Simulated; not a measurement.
# LaO3V, a composed functional: a self-consistent calculation at fixed positions

Program: an electronic-structure code (development build), plane waves with its own PAW datasets. The cell is a known structure type with other elements put in, at an estimated volume. It was generated, and needn't be a real material.

## Input

Lengths are in Å, energies in eV and positions fractional. Keys for the starting density, mixing and convergence are left out.

```yaml
crystal:
  lattice:
    - [3.87361798, 0.0, 0.0]
    - [0.0, 3.87361798, 0.0]
    - [0.0, 0.0, 3.87361798]
  atoms:
    - { symbol: La, position: [0.0, 0.0, 0.0], spin: 0.0 }
    - { symbol: O, position: [0.5, 0.5, 0.0], spin: 0.0 }
    - { symbol: O, position: [0.0, 0.5, 0.5], spin: 0.0 }
    - { symbol: O, position: [0.5, 0.0, 0.5], spin: 0.0 }
    - { symbol: V, position: [0.5, 0.5, 0.5], spin: 2.0 }
kpoints:
  mp_grid: { grid: [5, 5, 5], shift: [0, 0, 0] }
magnetization:
  spin_polarized: true
scf:
  occupations: { method: fermi_dirac }
hamiltonian:
  pseudopotentials: { kind: paw }
  xc: { preset: r2scan0, exx: 0.289 }
basis:
  ecutwfc: 500
```

## Result

- Free energy: -10892.9834 eV per cell, -2178.5967 eV per atom (its zero depends on the PAW datasets)
- Energy extrapolated to zero smearing: -10892.9834 eV per cell
- Valence electrons: 42
- k-points at the start of the run: 10
- Spin: collinear
- Total spin moment of the cell: about 2.0 μB

Electrons near each atom are the smooth valence density's integral over a sphere (radii in Å: La 1.40, O 0.95, V 1.40). The spheres may overlap, only waves up to 11 Å⁻¹ are summed, and the values aren't ionic charges. The spin moments are the program's own, from other spheres that don't overlap.

| Atom | Electrons | Spin moment, μB |
|---|---|---|
| La 1 | 8.01 | 0.01 |
| O 2 | 5.84 | 0.03 |
| O 3 | 5.84 | 0.03 |
| O 4 | 5.84 | 0.03 |
| V 5 | 13.45 | 1.49 |

Long-wave Fourier components of the smooth valence density, as the integral over the cell of the density times exp(-iG·r), in electrons:

| h k l | d, Å | Re | Im |
|---|---|---|---|
| 0 0 1 | 3.874 | -9.16 | 0.00 |
| 0 1 0 | 3.874 | -9.16 | 0.00 |
| 1 0 0 | 3.874 | -9.16 | 0.00 |
| 0 1 1 | 2.739 | 6.82 | 0.00 |
| 0 1 -1 | 2.739 | 6.71 | 0.00 |
| 1 0 1 | 2.739 | 6.71 | 0.00 |
| 1 0 -1 | 2.739 | 6.82 | 0.00 |
| 1 1 0 | 2.739 | 6.71 | 0.00 |
| 1 -1 0 | 2.739 | 6.82 | 0.00 |
| 1 1 1 | 2.236 | 6.28 | 0.00 |
| 1 1 -1 | 2.236 | 6.28 | 0.00 |
| 1 -1 1 | 2.236 | 6.28 | 0.00 |
| 1 -1 -1 | 2.236 | 6.19 | 0.00 |
| 0 0 2 | 1.937 | 15.5 | 0.00 |

This state isn't known to be the ground state. A hybrid can settle in a wrong state on a partly filled d or f shell, so these values are doubtful.
